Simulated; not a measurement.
# Se2P2Gd2, HSE06: a self-consistent calculation at fixed positions

Program: an electronic-structure code (development build), plane waves with its own PAW datasets. The cell is a known structure type with other elements put in, then strained and with its atoms displaced. It was generated, and needn't be a real material.

## Input

Lengths are in Å, energies in eV and positions fractional. Keys for the starting density, mixing and convergence are left out.

```yaml
crystal:
  lattice:
    - [3.888153, -0.004108, 0.025489]
    - [-0.004108, 4.26413, 0.00912]
    - [0.045609, 0.01632, 7.001268]
  atoms:
    - { symbol: Se, position: [0.253872, 0.239731, 0.643471], spin: 0.0 }
    - { symbol: Se, position: [0.696801, 0.72492, 0.359489], spin: 0.0 }
    - { symbol: P, position: [0.802574, 0.236836, 0.993101], spin: 0.0 }
    - { symbol: P, position: [0.261603, 0.861129, 0.992701], spin: 0.0 }
    - { symbol: Gd, position: [0.204056, 0.202167, 0.246237], spin: 7.0 }
    - { symbol: Gd, position: [0.671217, 0.718816, 0.760166], spin: 7.0 }
kpoints:
  mp_grid: { grid: [5, 4, 3], shift: [0, 0, 0] }
magnetization:
  spin_polarized: true
scf:
  occupations: { method: fermi_dirac, width: 0.023 }
hamiltonian:
  pseudopotentials: { kind: paw }
  xc: hse06
basis:
  ecutwfc: 420
```

## Result

- Free energy: -31126.5928 eV per cell, -5187.7655 eV per atom (its zero depends on the PAW datasets)
- Energy extrapolated to zero smearing: -31126.5922 eV per cell
- Valence electrons: 78
- k-points at the start of the run: 31
- Spin: collinear
- Total spin moment of the cell: about 14.1 μB

Electrons near each atom are the smooth valence density's integral over a sphere (radii in Å: Se 1.40, P 1.39, Gd 1.40). The spheres may overlap, only waves up to 11 Å⁻¹ are summed, and the values aren't ionic charges. The spin moments are the program's own, from other spheres that don't overlap.

| Atom | Electrons | Spin moment, μB |
|---|---|---|
| Se 1 | 15.17 | -0.06 |
| Se 2 | 15.13 | -0.05 |
| P 3 | 4.83 | 0.00 |
| P 4 | 5.02 | -0.03 |
| Gd 5 | 16.14 | 6.87 |
| Gd 6 | 16.03 | 6.89 |

Long-wave Fourier components of the smooth valence density, as its integral over the cell times exp(-iG·r), in electrons:

| h k l | d, Å | Re | Im |
|---|---|---|---|
| 0 0 1 | 7.001 | -8.88 | 0.48 |
| 0 1 0 | 4.264 | 2.38 | -0.52 |
| 1 0 0 | 3.888 | -6.15 | -1.81 |
| 0 1 1 | 3.649 | -1.95 | -4.02 |
| 0 1 -1 | 3.635 | 6.96 | 3.60 |
| 0 0 2 | 3.500 | -23.8 | 1.44 |
| 1 0 1 | 3.418 | -0.39 | -5.55 |
| 1 0 -1 | 3.380 | 6.23 | 6.50 |
| 1 -1 0 | 2.876 | 37.7 | 3.45 |
| 1 1 0 | 2.870 | -33.2 | -19.0 |
| 0 1 2 | 2.712 | -21.2 | -2.72 |
| 0 1 -2 | 2.700 | 21.6 | 2.51 |
| 1 1 1 | 2.667 | 10.9 | 1.03 |
| 1 -1 1 | 2.666 | -14.9 | -1.00 |

This state isn't known to be the ground state.
